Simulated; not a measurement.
# Cu2ZnSnS4, r2SCAN: a self-consistent calculation at fixed positions

Program: an electronic-structure code (development build), plane waves with its own PAW datasets. The cell is a slab in vacuum. It was generated, and needn't be a real material.

## Input

Lengths are in Å, energies in eV and positions fractional. Keys for the starting density, mixing and convergence are left out.

```yaml
crystal:
  lattice:
    - [7.83162, 0.0, 0.0]
    - [-0.00169, -6.768331, 0.0]
    - [0.0, 0.0, 17.87663049]
  atoms:
    - { symbol: Cu, position: [0.817815, 0.130738, 0.4754811], spin: 1.0 }
    - { symbol: Cu, position: [0.557618, 0.633176, 0.47620038], spin: -1.0 }
    - { symbol: Zn, position: [0.063184, 0.617629, 0.48028643] }
    - { symbol: Sn, position: [0.308663, 0.119505, 0.4810031] }
    - { symbol: S, position: [0.061722, 0.954017, 0.5245189] }
    - { symbol: S, position: [0.816729, 0.458191, 0.51578495] }
    - { symbol: S, position: [0.568621, 0.957173, 0.51980403] }
    - { symbol: S, position: [0.313307, 0.461968, 0.52417274] }
kpoints:
  mp_grid: { grid: [3, 3, 1], shift: [0.0, 0.5, 0.0] }
magnetization:
  spin_polarized: true
scf:
  occupations: { method: fermi_dirac, width: 0.0627 }
hamiltonian:
  pseudopotentials: { kind: paw }
  xc: r2scan
efield:
  axis: 3
  dipole_correction: true
basis:
  ecutwfc: 500
```

## Result

- Free energy: -26250.0795 eV per cell, -3281.2599 eV per atom (its zero depends on the PAW datasets)
- Energy extrapolated to zero smearing: -26250.0403 eV per cell
- Valence electrons: 88
- k-points at the start of the run: 5
- Spin: collinear
- Total spin moment of the cell: about -0.1 μB

Electrons near each atom are the smooth valence density's integral over a sphere (radii in Å: Cu 1.40, Zn 1.40, Sn 1.40, S 1.32). The spheres may overlap, only waves up to 11 Å⁻¹ are summed, and the values aren't ionic charges. The spin moments are the program's own, from other spheres that don't overlap.

| Atom | Electrons | Spin moment, μB |
|---|---|---|
| Cu 1 | 18.29 | 0.15 |
| Cu 2 | 18.29 | 0.13 |
| Zn 3 | 11.18 | 0.00 |
| Sn 4 | 12.26 | -0.07 |
| S 5 | 5.32 | -0.05 |
| S 6 | 5.26 | 0.08 |
| S 7 | 5.29 | -0.04 |
| S 8 | 5.30 | -0.05 |

Long-wave Fourier components of the smooth valence density, as its integral over the cell times exp(-iG·r), in electrons:

| h k l | d, Å | Re | Im |
|---|---|---|---|
| 0 0 1 | 17.877 | -85.8 | -5.55 |
| 0 0 2 | 8.938 | 79.7 | 10.9 |
| 1 0 0 | 7.832 | -3.49 | 7.19 |
| 1 0 1 | 7.173 | 5.26 | -6.39 |
| 1 0 -1 | 7.173 | 1.56 | -7.84 |
| 0 1 0 | 6.768 | 0.84 | -0.53 |
| 0 1 1 | 6.330 | -0.96 | 0.42 |
| 0 1 -1 | 6.330 | -0.55 | 0.52 |
| 0 0 3 | 5.959 | -70.6 | -15.9 |
| 1 0 2 | 5.890 | -6.75 | 5.53 |
| 1 0 -2 | 5.890 | 0.44 | 8.26 |
| 0 1 2 | 5.396 | 0.87 | -0.23 |
| 0 1 -2 | 5.396 | 0.19 | -0.35 |
| 1 -1 0 | 5.122 | 2.89 | 10.0 |

This state isn't known to be the ground state.
